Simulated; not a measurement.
# Te8Ta6, PBE: a self-consistent calculation at fixed positions

Program: an electronic-structure code (development build), plane waves with its own PAW datasets. The cell is a known structure type with other elements put in, at an estimated volume. It was generated, and needn't be a real material.

## Input

Lengths are in Å, energies in eV and positions fractional. Keys for the starting density, mixing and convergence are left out.

```yaml
crystal:
  lattice:
    - [-4.528532, 4.528532, 4.528532]
    - [4.528532, -4.528532, 4.528532]
    - [4.528532, 4.528532, -4.528532]
  atoms:
    - { symbol: Te, position: [0.166, 0.166, 0.166] }
    - { symbol: Te, position: [0.834, 0.5, 0.0] }
    - { symbol: Te, position: [0.5, 0.0, 0.334] }
    - { symbol: Te, position: [0.0, 0.834, 0.5] }
    - { symbol: Te, position: [0.334, 0.5, 0.0] }
    - { symbol: Te, position: [0.666, 0.666, 0.666] }
    - { symbol: Te, position: [0.0, 0.334, 0.5] }
    - { symbol: Te, position: [0.5, 0.0, 0.834] }
    - { symbol: Ta, position: [0.25, 0.625, 0.375] }
    - { symbol: Ta, position: [0.375, 0.25, 0.625] }
    - { symbol: Ta, position: [0.75, 0.875, 0.125] }
    - { symbol: Ta, position: [0.125, 0.75, 0.875] }
    - { symbol: Ta, position: [0.625, 0.375, 0.25] }
    - { symbol: Ta, position: [0.875, 0.125, 0.75] }
kpoints:
  mp_grid: { grid: [3, 3, 3], shift: [0.5, 0.5, 0.5] }
magnetization:
  spin_polarized: false
scf:
  occupations: { method: fermi_dirac }
  lower_state_search: "off"
hamiltonian:
  pseudopotentials: { kind: paw }
  xc: pbe
basis:
  ecutwfc: 420
```

## Result

- Free energy: -115423.4208 eV per cell, -8244.5301 eV per atom (its zero depends on the PAW datasets)
- Energy extrapolated to zero smearing: -115423.1021 eV per cell
- Valence electrons: 206
- k-points at the start of the run: 4
- Spin: not polarised

Electrons near each atom are the smooth valence density's integral over a sphere (radii in Å: Te 1.40, Ta 1.40). The spheres may overlap, only waves up to 11 Å⁻¹ are summed, and the values aren't ionic charges.

| Atom | Electrons |
|---|---|
| Te 1 | 14.08 |
| Te 2 | 14.08 |
| Te 3 | 14.08 |
| Te 4 | 14.08 |
| Te 5 | 14.08 |
| Te 6 | 14.08 |
| Te 7 | 14.08 |
| Te 8 | 14.08 |
| Ta 9 | 10.80 |
| Ta 10 | 10.80 |
| Ta 11 | 10.80 |
| Ta 12 | 10.80 |
| Ta 13 | 10.80 |
| Ta 14 | 10.80 |

Long-wave Fourier components of the smooth valence density, as its integral over the cell times exp(-iG·r), in electrons:

| h k l | d, Å | Re | Im |
|---|---|---|---|
| 0 1 1 | 3.697 | -16.7 | 3.43 |
| 0 1 -2 | 3.697 | -16.7 | 3.43 |
| 0 2 -1 | 3.697 | 16.7 | 3.43 |
| 1 0 1 | 3.697 | -16.7 | 3.43 |
| 1 0 -2 | 3.697 | 16.7 | -3.43 |
| 1 1 0 | 3.697 | -16.7 | 3.43 |
| 1 1 -2 | 3.697 | 16.7 | -3.43 |
| 1 -2 0 | 3.697 | -16.7 | 3.43 |
| 1 -2 1 | 3.697 | 16.7 | -3.43 |
| 2 0 -1 | 3.697 | -16.7 | -3.43 |
| 2 -1 0 | 3.697 | 16.7 | 3.43 |
| 2 -1 -1 | 3.697 | 16.7 | 3.43 |
| 0 0 2 | 3.202 | 6.16 | 0.00 |
| 0 2 0 | 3.202 | 6.16 | 0.00 |

This state isn't known to be the ground state.
